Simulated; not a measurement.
# Ba2Hg, PBE: a self-consistent calculation at fixed positions

Program: an electronic-structure code (development build), plane waves with its own PAW datasets. The cell is disordered. It was generated, and needn't be a real material.

## Input

Lengths are in Å, energies in eV and positions fractional. Keys for the starting density, mixing and convergence are left out.

```yaml
crystal:
  lattice:
    - [4.878074, -1.490684, -0.032999]
    - [-0.083733, 5.64971, -0.21652]
    - [-0.340104, 0.759518, 5.578842]
  atoms:
    - { symbol: Ba, position: [0.743612, 0.284095, 0.94642] }
    - { symbol: Ba, position: [0.122682, 0.861029, 0.304376] }
    - { symbol: Hg, position: [0.613675, 0.76496, 0.678435] }
kpoints:
  mp_grid: { grid: [4, 4, 3], shift: [0.0, 0.5, 0.5] }
magnetization:
  spin_polarized: false
scf:
  occupations: { method: fermi_dirac }
  lower_state_search: "off"
hamiltonian:
  pseudopotentials: { kind: paw }
  xc: pbe
basis:
  ecutwfc: 420
```

## Result

- Free energy: -25712.7141 eV per cell, -8570.9047 eV per atom (its zero depends on the PAW datasets)
- Energy extrapolated to zero smearing: -25712.6564 eV per cell
- Valence electrons: 40
- k-points at the start of the run: 24
- Spin: not polarised

Electrons near each atom are the smooth valence density's integral over a sphere (radii in Å: Ba 1.40, Hg 1.40). The spheres may overlap, only waves up to 11 Å⁻¹ are summed, and the values aren't ionic charges.

| Atom | Electrons |
|---|---|
| Ba 1 | 7.36 |
| Ba 2 | 7.36 |
| Hg 3 | 18.59 |

Long-wave Fourier components of the smooth valence density, as its integral over the cell times exp(-iG·r), in electrons:

| h k l | d, Å | Re | Im |
|---|---|---|---|
| 0 0 1 | 5.597 | -3.39 | 11.4 |
| 0 1 0 | 5.370 | 4.48 | 15.7 |
| 1 0 0 | 4.842 | -8.35 | 12.7 |
| 1 -1 0 | 4.290 | 3.45 | 5.96 |
| 0 1 1 | 4.017 | -11.0 | -14.7 |
| 1 0 -1 | 3.811 | 16.9 | 14.8 |
| 0 1 -1 | 3.747 | 5.59 | -9.89 |
| 1 -1 -1 | 3.630 | 6.69 | -11.0 |
| 1 0 1 | 3.529 | -9.16 | -11.4 |
| 1 -1 1 | 3.217 | -19.6 | 1.63 |
| 1 1 0 | 3.157 | -1.97 | -9.20 |
| 0 0 2 | 2.798 | -7.21 | -5.33 |
| 1 1 -1 | 2.761 | -2.23 | 12.2 |
| 1 1 1 | 2.739 | 12.9 | -6.39 |

This state isn't known to be the ground state.
